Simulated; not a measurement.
# ZrSe4Ag2Cs2, r2SCAN: a self-consistent calculation at fixed positions

Program: an electronic-structure code (development build), plane waves with its own PAW datasets. The cell is a known structure type with other elements put in, at an estimated volume. It was generated, and needn't be a real material.

## Input

Lengths are in Å, energies in eV and positions fractional. Keys for the starting density, mixing and convergence are left out.

```yaml
crystal:
  lattice:
    - [6.346527, 0.0, 0.0]
    - [3.173264, -7.39388, 0.0]
    - [0.0, 0.0, -6.356279]
  atoms:
    - { symbol: Zr, position: [0.0, 0.0, 0.0] }
    - { symbol: Se, position: [0.13618, 0.21242, 0.24098] }
    - { symbol: Se, position: [0.86382, 0.78758, 0.24098] }
    - { symbol: Se, position: [0.3486, 0.78758, 0.75902] }
    - { symbol: Se, position: [0.6514, 0.21242, 0.75902] }
    - { symbol: Ag, position: [0.0, 0.0, 0.5] }
    - { symbol: Ag, position: [0.5, 0.0, 0.0] }
    - { symbol: Cs, position: [0.5, 0.5, 0.2603] }
    - { symbol: Cs, position: [0.0, 0.5, 0.7397] }
kpoints:
  mp_grid: { grid: [3, 3, 3], shift: [0.0, 0.5, 0.0] }
magnetization:
  spin_polarized: false
scf:
  occupations: { method: fermi_dirac }
  lower_state_search: "off"
hamiltonian:
  pseudopotentials: { kind: paw }
  xc: r2scan
basis:
  ecutwfc: 500
```

## Result

- Free energy: -52697.5107 eV per cell, -5855.2790 eV per atom (its zero depends on the PAW datasets)
- Energy extrapolated to zero smearing: -52697.5107 eV per cell
- Valence electrons: 132
- k-points at the start of the run: 8
- Spin: not polarised

Electrons near each atom are the smooth valence density's integral over a sphere (radii in Å: Zr 1.40, Se 1.40, Ag 1.40, Cs 1.40). The spheres may overlap, only waves up to 11 Å⁻¹ are summed, and the values aren't ionic charges.

| Atom | Electrons |
|---|---|
| Zr 1 | 9.88 |
| Se 2 | 15.03 |
| Se 3 | 15.03 |
| Se 4 | 15.03 |
| Se 5 | 15.03 |
| Ag 6 | 18.00 |
| Ag 7 | 18.01 |
| Cs 8 | 6.67 |
| Cs 9 | 6.67 |

Long-wave Fourier components of the smooth valence density, as its integral over the cell times exp(-iG·r), in electrons:

| h k l | d, Å | Re | Im |
|---|---|---|---|
| 0 1 0 | 7.394 | 45.2 | 0.00 |
| 0 0 1 | 6.356 | 12.3 | 0.00 |
| 1 1 0 | 5.832 | 11.6 | 0.00 |
| 1 0 0 | 5.832 | 11.6 | 0.00 |
| 0 1 1 | 4.820 | 9.96 | 0.00 |
| 0 1 -1 | 4.820 | 9.96 | 0.00 |
| 1 0 1 | 4.297 | -22.5 | -22.5 |
| 1 0 -1 | 4.297 | -22.5 | 22.5 |
| 1 1 1 | 4.297 | -22.5 | 22.5 |
| 1 1 -1 | 4.297 | -22.5 | -22.5 |
| 1 2 0 | 3.893 | 6.28 | 0.00 |
| 1 -1 0 | 3.893 | 6.28 | 0.00 |
| 0 2 0 | 3.697 | 0.45 | 0.00 |
| 1 2 1 | 3.320 | -20.6 | 49.3 |

This state isn't known to be the ground state.
